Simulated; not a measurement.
# Si2Ir2As2O2, r2SCAN: a self-consistent calculation at fixed positions

Program: an electronic-structure code (development build), plane waves with its own PAW datasets. The cell is a known structure type with other elements put in, then strained and with its atoms displaced. It was generated, and needn't be a real material.

## Input

Lengths are in Å, energies in eV and positions fractional. Keys for the starting density, mixing and convergence are left out.

```yaml
crystal:
  lattice:
    - [3.981797, 0.009016, -0.021476]
    - [0.009016, 3.878667, 0.030035]
    - [-0.04306, 0.060221, 7.689514]
  atoms:
    - { symbol: Si, position: [0.229987, 0.234334, 0.123129] }
    - { symbol: Si, position: [0.763347, 0.726374, 0.855688] }
    - { symbol: Ir, position: [0.742879, 0.284436, 0.494192] }
    - { symbol: Ir, position: [0.232051, 0.784417, 0.491882] }
    - { symbol: As, position: [0.254028, 0.260661, 0.682079] }
    - { symbol: As, position: [0.757176, 0.737824, 0.33227] }
    - { symbol: O, position: [0.750287, 0.25007, 0.991593] }
    - { symbol: O, position: [0.262886, 0.75886, 0.012002] }
kpoints:
  mp_grid: { grid: [5, 5, 3], shift: [0.0, 0.5, 0.5] }
magnetization:
  spin_polarized: false
scf:
  occupations: { method: gaussian, width: 0.0534 }
  lower_state_search: "off"
hamiltonian:
  pseudopotentials: { kind: paw }
  xc: r2scan
basis:
  ecutwfc: 500
```

## Result

- Free energy: -36037.8565 eV per cell, -4504.7321 eV per atom (its zero depends on the PAW datasets)
- Energy extrapolated to zero smearing: -36037.8545 eV per cell
- Valence electrons: 84
- k-points at the start of the run: 38
- Spin: not polarised

Electrons near each atom are the smooth valence density's integral over a sphere (radii in Å: Si 1.40, Ir 1.40, As 1.40, O 0.95). The spheres may overlap, only waves up to 11 Å⁻¹ are summed, and the values aren't ionic charges.

| Atom | Electrons |
|---|---|
| Si 1 | 2.96 |
| Si 2 | 2.84 |
| Ir 3 | 16.51 |
| Ir 4 | 16.44 |
| As 5 | 14.48 |
| As 6 | 15.04 |
| O 7 | 5.58 |
| O 8 | 5.59 |

Long-wave Fourier components of the smooth valence density, as its integral over the cell times exp(-iG·r), in electrons:

| h k l | d, Å | Re | Im |
|---|---|---|---|
| 0 0 1 | 7.689 | -28.0 | -0.65 |
| 1 0 0 | 3.982 | 1.03 | 0.10 |
| 0 1 0 | 3.878 | -1.47 | 0.00 |
| 0 0 2 | 3.844 | 20.1 | 3.04 |
| 1 0 -1 | 3.552 | -17.8 | -0.34 |
| 1 0 1 | 3.520 | 15.5 | -1.77 |
| 0 1 1 | 3.485 | 19.1 | -1.26 |
| 0 1 -1 | 3.441 | -17.0 | -0.77 |
| 1 1 0 | 2.785 | 6.26 | -2.76 |
| 1 0 -2 | 2.781 | 17.8 | 0.68 |
| 1 -1 0 | 2.772 | -5.66 | -6.18 |
| 0 1 2 | 2.752 | -14.7 | 0.92 |
| 1 0 2 | 2.750 | -17.2 | 1.97 |
| 0 1 -2 | 2.709 | 16.4 | 1.38 |

This state isn't known to be the ground state.
